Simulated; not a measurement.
# Br6TeK2, PBE: a self-consistent calculation at fixed positions

Program: an electronic-structure code (development build), plane waves with its own PAW datasets. The cell is strained, with displaced atoms. It was generated, and needn't be a real material.

## Input

Lengths are in Å, energies in eV and positions fractional. Keys for the starting density, mixing and convergence are left out.

```yaml
crystal:
  lattice:
    - [0.081611, 5.539117, 5.41948]
    - [5.429158, 0.00657, 5.494521]
    - [5.405795, 5.590796, 0.029932]
  atoms:
    - { symbol: Br, position: [0.742747, 0.271135, 0.199168] }
    - { symbol: Br, position: [0.274581, 0.781193, 0.208153] }
    - { symbol: Br, position: [0.267296, 0.79811, 0.72665] }
    - { symbol: Br, position: [0.782706, 0.200801, 0.773361] }
    - { symbol: Br, position: [0.25917, 0.28662, 0.703636] }
    - { symbol: Br, position: [0.754375, 0.716492, 0.253168] }
    - { symbol: Te, position: [0.000992, 0.001412, 0.958917] }
    - { symbol: K, position: [0.240859, 0.233684, 0.284777] }
    - { symbol: K, position: [0.749382, 0.762189, 0.785055] }
kpoints:
  mp_grid: { grid: [3, 3, 3], shift: [0.0, 0.0, 0.0] }
magnetization:
  spin_polarized: false
scf:
  occupations: { method: fermi_dirac }
  lower_state_search: "off"
hamiltonian:
  pseudopotentials: { kind: paw }
  xc: pbe
basis:
  ecutwfc: 420
```

## Result

- Free energy: -26761.7703 eV per cell, -2973.5300 eV per atom (its zero depends on the PAW datasets)
- Energy extrapolated to zero smearing: -26761.7697 eV per cell
- Valence electrons: 76
- k-points at the start of the run: 14
- Spin: not polarised

Electrons near each atom are the smooth valence density's integral over a sphere (radii in Å: Br 1.40, Te 1.40, K 1.40). The spheres may overlap, only waves up to 11 Å⁻¹ are summed, and the values aren't ionic charges.

| Atom | Electrons |
|---|---|
| Br 1 | 6.07 |
| Br 2 | 6.05 |
| Br 3 | 6.21 |
| Br 4 | 6.30 |
| Br 5 | 5.99 |
| Br 6 | 6.00 |
| Te 7 | 14.15 |
| K 8 | 7.77 |
| K 9 | 7.78 |

Long-wave Fourier components of the smooth valence density, as its integral over the cell times exp(-iG·r), in electrons:

| h k l | d, Å | Re | Im |
|---|---|---|---|
| 1 1 1 | 6.349 | 13.2 | 3.06 |
| 0 1 0 | 6.339 | 16.3 | -0.06 |
| 0 0 1 | 6.300 | 14.8 | 3.24 |
| 1 0 0 | 6.222 | 13.2 | -0.21 |
| 1 0 1 | 5.561 | 9.43 | 10.5 |
| 1 1 0 | 5.441 | 9.02 | -4.22 |
| 0 1 1 | 5.376 | 9.46 | 8.51 |
| 0 1 -1 | 3.906 | 14.7 | -2.53 |
| 1 1 2 | 3.886 | 13.1 | 0.74 |
| 2 1 1 | 3.873 | 14.1 | 2.23 |
| 1 2 1 | 3.862 | 14.8 | 1.75 |
| 1 -1 0 | 3.845 | 15.3 | 0.28 |
| 1 0 -1 | 3.787 | 14.0 | 1.80 |
| 1 0 2 | 3.348 | 5.15 | 5.52 |

This state isn't known to be the ground state.
